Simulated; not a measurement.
# Pd3Cd3Au3, r2SCAN with spin-orbit coupling: a self-consistent calculation at fixed positions

Program: an electronic-structure code (development build), plane waves with its own PAW datasets. The cell is a known structure type with other elements put in, at an estimated volume. It was generated, and needn't be a real material.

## Input

Lengths are in Å, energies in eV and positions fractional. Keys for the starting density, mixing and convergence are left out.

```yaml
crystal:
  lattice:
    - [7.205594, 0.0, 0.0]
    - [-3.602797, 6.240231, 0.0]
    - [0.0, 0.0, 3.789003]
  atoms:
    - { symbol: Pd, position: [0.3333, 0.6667, 0.0] }
    - { symbol: Pd, position: [0.6667, 0.3333, 0.0] }
    - { symbol: Cd, position: [0.25, 0.0, 0.0] }
    - { symbol: Cd, position: [0.75, 0.75, 0.0] }
    - { symbol: Cd, position: [0.0, 0.25, 0.0] }
    - { symbol: Pd, position: [0.0, 0.0, 0.5] }
    - { symbol: Au, position: [0.59, 0.0, 0.5] }
    - { symbol: Au, position: [0.41, 0.41, 0.5] }
    - { symbol: Au, position: [0.0, 0.59, 0.5] }
kpoints:
  mp_grid: { grid: [3, 3, 5], shift: [0.0, 0.0, 0.0] }
magnetization:
  noncollinear: true
  spin_orbit: true
scf:
  occupations: { method: fermi_dirac }
hamiltonian:
  pseudopotentials: { kind: paw_fr }
  xc: r2scan
basis:
  ecutwfc: 500
```

## Result

- Free energy: -85132.4165 eV per cell, -9459.1574 eV per atom (its zero depends on the PAW datasets)
- Energy extrapolated to zero smearing: -85132.3691 eV per cell
- Valence electrons: 171
- k-points at the start of the run: 12
- Spin: spinor wavefunctions, with every site's spin moment under 0.01 μB

Electrons near each atom are the smooth valence density's integral over a sphere (radii in Å: Pd 1.40, Cd 1.40, Au 1.40). The spheres may overlap, only waves up to 11 Å⁻¹ are summed, and the values aren't ionic charges.

| Atom | Electrons |
|---|---|
| Pd 1 | 17.24 |
| Pd 2 | 17.24 |
| Cd 3 | 18.82 |
| Cd 4 | 18.82 |
| Cd 5 | 18.82 |
| Pd 6 | 17.53 |
| Au 7 | 17.75 |
| Au 8 | 17.75 |
| Au 9 | 17.75 |

Long-wave Fourier components of the smooth valence density, as its integral over the cell times exp(-iG·r), in electrons:

| h k l | d, Å | Re | Im |
|---|---|---|---|
| 0 1 0 | 6.240 | 6.35 | 0.00 |
| 1 0 0 | 6.240 | 6.35 | 0.00 |
| 1 -1 0 | 6.240 | 6.34 | 0.00 |
| 0 0 1 | 3.789 | 17.9 | 0.00 |
| 1 1 0 | 3.603 | 7.74 | -3.26 |
| 2 -1 0 | 3.603 | 7.74 | 3.26 |
| 1 -2 0 | 3.603 | 7.74 | -3.26 |
| 0 1 1 | 3.239 | -1.99 | 0.00 |
| 0 1 -1 | 3.239 | -1.99 | 0.00 |
| 1 0 1 | 3.239 | -1.99 | 0.00 |
| 1 0 -1 | 3.239 | -1.99 | 0.00 |
| 1 -1 1 | 3.239 | -2.01 | 0.00 |
| 1 -1 -1 | 3.239 | -2.01 | 0.00 |
| 0 2 0 | 3.120 | 8.68 | 0.00 |

This state isn't known to be the ground state.
